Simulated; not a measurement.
# Co2Cl4, PBEsol +U: a self-consistent calculation at fixed positions

Program: an electronic-structure code (development build), plane waves with its own PAW datasets. The cell is a known structure type with other elements put in, at an estimated volume. It was generated, and needn't be a real material.

## Input

Lengths are in Å, energies in eV and positions fractional. Keys for the starting density, mixing and convergence are left out.

```yaml
crystal:
  lattice:
    - [5.71934904, 0.0, 0.0]
    - [0.0, 5.71934904, 0.0]
    - [0.0, 0.0, 3.75962368]
  atoms:
    - { symbol: Co, position: [0.0, 0.0, 0.0], spin: 3.0 }
    - { symbol: Co, position: [0.5, 0.5, 0.5], spin: 3.0 }
    - { symbol: Cl, position: [0.304, 0.304, 0.0] }
    - { symbol: Cl, position: [0.696, 0.696, 0.0] }
    - { symbol: Cl, position: [0.804, 0.196, 0.5] }
    - { symbol: Cl, position: [0.196, 0.804, 0.5] }
kpoints:
  mp_grid: { grid: [3, 3, 5], shift: [0.0, 0.0, 0.0] }
magnetization:
  spin_polarized: true
scf:
  occupations: { method: fermi_dirac }
  lower_state_search: full
hamiltonian:
  pseudopotentials: { kind: paw }
  xc: pbesol
  hubbard:
    projectors: all-electron-ortho-atomic
    sites: [{ species: Co, l: d, u_eff: 5.78 }]
basis:
  ecutwfc: 420
```

## Result

- Free energy: -14429.6701 eV per cell, -2404.9450 eV per atom (its zero depends on the PAW datasets)
- Energy extrapolated to zero smearing: -14429.6701 eV per cell
- Valence electrons: 62
- k-points at the start of the run: 23 (the crystal's symmetry wasn't imposed)
- Spin: collinear
- Total spin moment of the cell: about 0.0 μB

Electrons near each atom are the smooth valence density's integral over a sphere (radii in Å: Co 1.39, Cl 1.28). The spheres may overlap, only waves up to 11 Å⁻¹ are summed, and the values aren't ionic charges. The spin moments are the program's own, from other spheres that don't overlap.

| Atom | Electrons | Spin moment, μB |
|---|---|---|
| Co 1 | 16.03 | -2.68 |
| Co 2 | 16.03 | 2.68 |
| Cl 3 | 6.26 | 0.02 |
| Cl 4 | 6.26 | 0.02 |
| Cl 5 | 6.26 | -0.02 |
| Cl 6 | 6.26 | -0.02 |

Long-wave Fourier components of the smooth valence density, as its integral over the cell times exp(-iG·r), in electrons:

| h k l | d, Å | Re | Im |
|---|---|---|---|
| 1 1 0 | 4.044 | 29.9 | 0.00 |
| 1 -1 0 | 4.044 | 29.9 | 0.00 |
| 0 1 1 | 3.142 | 20.3 | 0.00 |
| 0 1 -1 | 3.142 | 20.3 | 0.00 |
| 1 0 1 | 3.142 | 20.3 | 0.00 |
| 1 0 -1 | 3.142 | 20.3 | 0.00 |
| 0 2 0 | 2.860 | 14.2 | 0.00 |
| 2 0 0 | 2.860 | 14.2 | 0.00 |
| 1 1 1 | 2.754 | -10.9 | 0.00 |
| 1 1 -1 | 2.754 | -10.9 | 0.00 |
| 1 -1 1 | 2.754 | 10.9 | 0.00 |
| 1 -1 -1 | 2.754 | 10.9 | 0.00 |
| 1 2 0 | 2.558 | 6.36 | 0.00 |
| 1 -2 0 | 2.558 | -6.36 | 0.00 |

This state isn't known to be the ground state.
